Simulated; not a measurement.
# Ti2B2O8, PBE: a self-consistent calculation at fixed positions

Program: an electronic-structure code (development build), plane waves with its own PAW datasets. The cell is a known structure type with other elements put in, at an estimated volume. It was generated, and needn't be a real material.

## Input

Lengths are in Å, energies in eV and positions fractional. Keys for the starting density, mixing and convergence are left out.

```yaml
crystal:
  lattice:
    - [0.0, 4.40243687, 0.0]
    - [4.40243687, 0.0, 0.0]
    - [2.20121844, 2.20121844, -4.88694661]
  atoms:
    - { symbol: Ti, position: [0.5, 0.5, 0.0], spin: 1.0 }
    - { symbol: Ti, position: [0.25, 0.75, 0.5], spin: 1.0 }
    - { symbol: B, position: [0.0, 0.0, 0.0] }
    - { symbol: B, position: [0.75, 0.25, 0.5] }
    - { symbol: O, position: [0.21, 0.35, 0.86] }
    - { symbol: O, position: [0.1, 0.18, 0.36] }
    - { symbol: O, position: [0.93, 0.79, 0.86] }
    - { symbol: O, position: [0.54, 0.46, 0.36] }
    - { symbol: O, position: [0.54, 0.9, 0.64] }
    - { symbol: O, position: [0.65, 0.07, 0.14] }
    - { symbol: O, position: [0.82, 0.46, 0.64] }
    - { symbol: O, position: [0.21, 0.79, 0.14] }
kpoints:
  mp_grid: { grid: [5, 5, 4], shift: [0.0, 0.0, 0.0] }
magnetization:
  spin_polarized: true
scf:
  occupations: { method: methfessel_paxton, width: 0.2876 }
hamiltonian:
  pseudopotentials: { kind: paw }
  xc: pbe
basis:
  ecutwfc: 420
```

## Result

- Free energy: -9856.0022 eV per cell, -821.3335 eV per atom (its zero depends on the PAW datasets)
- Energy extrapolated to zero smearing: -9856.0009 eV per cell
- Valence electrons: 78
- k-points at the start of the run: 51
- Spin: collinear
- Total spin moment of the cell: about 1.9 μB

Electrons near each atom are the smooth valence density's integral over a sphere (radii in Å: Ti 1.40, B 1.15, O 0.95). The spheres may overlap, only waves up to 11 Å⁻¹ are summed, and the values aren't ionic charges. The spin moments are the program's own, from other spheres that don't overlap.

| Atom | Electrons | Spin moment, μB |
|---|---|---|
| Ti 1 | 11.81 | -0.02 |
| Ti 2 | 11.81 | -0.02 |
| B 3 | 4.23 | -0.01 |
| B 4 | 4.23 | -0.01 |
| O 5 | 5.77 | 0.19 |
| O 6 | 5.77 | 0.19 |
| O 7 | 5.77 | 0.19 |
| O 8 | 5.77 | 0.19 |
| O 9 | 5.77 | 0.19 |
| O 10 | 5.77 | 0.19 |
| O 11 | 5.77 | 0.19 |
| O 12 | 5.77 | 0.19 |

Long-wave Fourier components of the smooth valence density, as its integral over the cell times exp(-iG·r), in electrons:

| h k l | d, Å | Re | Im |
|---|---|---|---|
| 0 1 0 | 4.014 | -6.38 | 6.38 |
| 0 1 1 | 4.014 | -6.38 | -6.38 |
| 1 0 0 | 4.014 | -6.38 | -6.38 |
| 1 0 1 | 4.014 | -6.38 | 6.38 |
| 1 1 0 | 2.626 | 12.1 | 0.00 |
| 1 1 2 | 2.626 | 12.1 | 0.00 |
| 1 -1 1 | 2.626 | 12.1 | 0.00 |
| 1 -1 -1 | 2.626 | 12.1 | 0.00 |
| 0 1 2 | 2.619 | 1.82 | -1.82 |
| 0 1 -1 | 2.619 | 1.82 | 1.82 |
| 1 0 2 | 2.619 | 1.82 | 1.82 |
| 1 0 -1 | 2.619 | 1.82 | -1.82 |
| 0 0 2 | 2.443 | 7.85 | 0.00 |
| 0 2 1 | 2.201 | -3.43 | 0.00 |

This state isn't known to be the ground state.
